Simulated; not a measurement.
# OsCd, PBE: a self-consistent calculation at fixed positions

Program: an electronic-structure code (development build), plane waves with its own PAW datasets. The cell is a known structure type with other elements put in, at an estimated volume. It was generated, and needn't be a real material.

## Input

Lengths are in Å, energies in eV and positions fractional. Keys for the starting density, mixing and convergence are left out.

```yaml
crystal:
  lattice:
    - [3.236171, 0.0, 0.0]
    - [0.0, 3.236171, 0.0]
    - [0.0, 0.0, 3.236171]
  atoms:
    - { symbol: Os, position: [0.0, 0.0, 0.0] }
    - { symbol: Cd, position: [0.5, 0.5, 0.5] }
kpoints:
  mp_grid: { grid: [6, 6, 6], shift: [0.0, 0.0, 0.0] }
magnetization:
  spin_polarized: false
scf:
  occupations: { method: fermi_dirac }
  lower_state_search: "off"
hamiltonian:
  pseudopotentials: { kind: paw }
  xc: pbe
basis:
  ecutwfc: 420
```

## Result

- Free energy: -19636.9107 eV per cell, -9818.4553 eV per atom (its zero depends on the PAW datasets)
- Energy extrapolated to zero smearing: -19636.8490 eV per cell
- Valence electrons: 36
- k-points at the start of the run: 20
- Spin: not polarised

Electrons near each atom are the smooth valence density's integral over a sphere (radii in Å: Os 1.40, Cd 1.40). The spheres may overlap, only waves up to 11 Å⁻¹ are summed, and the values aren't ionic charges.

| Atom | Electrons |
|---|---|
| Os 1 | 14.61 |
| Cd 2 | 19.08 |

Long-wave Fourier components of the smooth valence density, as its integral over the cell times exp(-iG·r), in electrons:

| h k l | d, Å | Re | Im |
|---|---|---|---|
| 0 0 1 | 3.236 | -4.37 | 0.00 |
| 0 1 0 | 3.236 | -4.37 | 0.00 |
| 1 0 0 | 3.236 | -4.37 | 0.00 |
| 0 1 1 | 2.288 | 17.1 | 0.00 |
| 0 1 -1 | 2.288 | 17.1 | 0.00 |
| 1 0 1 | 2.288 | 17.1 | 0.00 |
| 1 0 -1 | 2.288 | 17.1 | 0.00 |
| 1 1 0 | 2.288 | 17.1 | 0.00 |
| 1 -1 0 | 2.288 | 17.1 | 0.00 |
| 1 1 1 | 1.868 | -3.95 | 0.00 |
| 1 1 -1 | 1.868 | -3.95 | 0.00 |
| 1 -1 1 | 1.868 | -3.95 | 0.00 |
| 1 -1 -1 | 1.868 | -3.95 | 0.00 |
| 0 0 2 | 1.618 | 9.97 | 0.00 |

This state isn't known to be the ground state.
